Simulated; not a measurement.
# Sm2Pt2Zn6, PBE: a self-consistent calculation at fixed positions

Program: an electronic-structure code (development build), plane waves with its own PAW datasets. The cell is a known structure type with other elements put in, at an estimated volume. It was generated, and needn't be a real material.

## Input

Lengths are in Å, energies in eV and positions fractional. Keys for the starting density, mixing and convergence are left out.

```yaml
crystal:
  lattice:
    - [0.0, 7.97761718, 0.0]
    - [3.98880859, 0.0, 0.0]
    - [1.99440429, 1.99440429, -5.08060296]
  atoms:
    - { symbol: Sm, position: [0.07415, 0.1483, 0.7034], spin: 5.0 }
    - { symbol: Sm, position: [0.57415, 0.1483, 0.7034], spin: 5.0 }
    - { symbol: Pt, position: [0.260235, 0.52047, 0.95906] }
    - { symbol: Pt, position: [0.760235, 0.52047, 0.95906] }
    - { symbol: Zn, position: [0.449065, 0.39813, 0.20374] }
    - { symbol: Zn, position: [0.949065, 0.39813, 0.20374] }
    - { symbol: Zn, position: [0.199065, 0.89813, 0.20374] }
    - { symbol: Zn, position: [0.699065, 0.89813, 0.20374] }
    - { symbol: Zn, position: [0.37181, 0.74362, 0.51276] }
    - { symbol: Zn, position: [0.87181, 0.74362, 0.51276] }
kpoints:
  mp_grid: { grid: [3, 5, 4], shift: [0.5, 0.0, 0.5] }
magnetization:
  spin_polarized: true
scf:
  occupations: { method: fermi_dirac, width: 0.0823 }
hamiltonian:
  pseudopotentials: { kind: paw }
  xc: pbe
basis:
  ecutwfc: 420
```

## Result

- Free energy: -61451.6124 eV per cell, -6145.1612 eV per atom (its zero depends on the PAW datasets)
- Energy extrapolated to zero smearing: -61451.4228 eV per cell
- Valence electrons: 140
- k-points at the start of the run: 30
- Spin: collinear
- Total spin moment of the cell: about 11.8 μB

Electrons near each atom are the smooth valence density's integral over a sphere (radii in Å: Sm 1.40, Pt 1.40, Zn 1.40). The spheres may overlap, only waves up to 11 Å⁻¹ are summed, and the values aren't ionic charges. The spin moments are the program's own, from other spheres that don't overlap.

| Atom | Electrons | Spin moment, μB |
|---|---|---|
| Sm 1 | 13.82 | 5.51 |
| Sm 2 | 13.82 | 5.51 |
| Pt 3 | 17.47 | -0.01 |
| Pt 4 | 17.47 | -0.01 |
| Zn 5 | 11.76 | 0.01 |
| Zn 6 | 11.76 | 0.01 |
| Zn 7 | 11.76 | 0.01 |
| Zn 8 | 11.76 | 0.01 |
| Zn 9 | 11.78 | 0.01 |
| Zn 10 | 11.78 | 0.01 |

Long-wave Fourier components of the smooth valence density, as its integral over the cell times exp(-iG·r), in electrons:

| h k l | d, Å | Re | Im |
|---|---|---|---|
| 0 0 1 | 5.081 | 12.9 | -6.59 |
| 2 0 0 | 3.713 | -13.9 | 5.27 |
| 0 1 0 | 3.713 | -13.8 | 5.26 |
| 0 1 1 | 3.713 | -13.8 | -5.26 |
| 2 0 1 | 3.713 | -13.9 | -5.27 |
| 2 1 1 | 2.821 | 20.5 | 0.00 |
| 2 -1 0 | 2.821 | 20.5 | 0.00 |
| 2 0 -1 | 2.582 | -29.3 | -13.3 |
| 0 1 2 | 2.582 | -29.3 | 13.3 |
| 0 1 -1 | 2.582 | -29.3 | -13.3 |
| 2 0 2 | 2.582 | -29.3 | 13.3 |
| 0 0 2 | 2.540 | -6.82 | -18.2 |
| 2 1 0 | 2.466 | -10.6 | -47.6 |
| 2 -1 -1 | 2.466 | -10.6 | -47.6 |

This state isn't known to be the ground state. An open f shell has many self-consistent states, and a run often ends in a higher one.
